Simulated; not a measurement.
# HoO2Fe, BLYP: a self-consistent calculation at fixed positions

Program: an electronic-structure code (development build), plane waves with its own PAW datasets. The cell is a known structure type with other elements put in, at an estimated volume. It was generated, and needn't be a real material.

## Input

Lengths are in Å, energies in eV and positions fractional. Keys for the starting density, mixing and convergence are left out.

```yaml
crystal:
  lattice:
    - [2.952863, 0.0, 0.0]
    - [-1.476432, 2.557257, 0.0]
    - [0.0, -1.704835, 5.518842]
  atoms:
    - { symbol: Ho, position: [0.5, 0.0, 0.5] }
    - { symbol: O, position: [0.223, 0.446, 0.669] }
    - { symbol: O, position: [0.777, 0.554, 0.331] }
    - { symbol: Fe, position: [0.0, 0.0, 0.0] }
kpoints:
  mp_grid: { grid: [7, 7, 3], shift: [0.0, 0.0, 0.0] }
magnetization:
  spin_polarized: false
scf:
  occupations: { method: fermi_dirac }
  lower_state_search: "off"
hamiltonian:
  pseudopotentials: { kind: paw }
  xc: blyp
basis:
  ecutwfc: 420
```

## Result

- Free energy: -16961.9713 eV per cell, -4240.4928 eV per atom (its zero depends on the PAW datasets)
- Energy extrapolated to zero smearing: -16961.7282 eV per cell
- Valence electrons: 49
- k-points at the start of the run: 44
- Spin: not polarised

Electrons near each atom are the smooth valence density's integral over a sphere (radii in Å: Ho 1.40, O 0.95, Fe 1.40). The spheres may overlap, only waves up to 11 Å⁻¹ are summed, and the values aren't ionic charges.

| Atom | Electrons |
|---|---|
| Ho 1 | 20.98 |
| O 2 | 5.95 |
| O 3 | 5.95 |
| Fe 4 | 15.18 |

Long-wave Fourier components of the smooth valence density, as its integral over the cell times exp(-iG·r), in electrons:

| h k l | d, Å | Re | Im |
|---|---|---|---|
| 0 0 1 | 5.519 | -9.15 | 0.00 |
| 0 0 2 | 2.759 | 19.5 | 0.00 |
| 0 1 -1 | 2.527 | -0.37 | 0.00 |
| 1 0 0 | 2.527 | -0.37 | 0.00 |
| 1 -1 0 | 2.527 | -0.37 | 0.00 |
| 0 1 0 | 2.443 | 14.4 | 0.00 |
| 1 0 -1 | 2.443 | 14.4 | 0.00 |
| 1 -1 1 | 2.443 | 14.4 | 0.00 |
| 1 0 1 | 2.175 | 24.8 | 0.00 |
| 1 -1 -1 | 2.175 | 24.8 | 0.00 |
| 0 1 -2 | 2.175 | 24.8 | 0.00 |
| 1 0 -2 | 2.024 | 3.85 | 0.00 |
| 0 1 1 | 2.024 | 3.85 | 0.00 |
| 1 -1 2 | 2.024 | 3.85 | 0.00 |

This state isn't known to be the ground state.
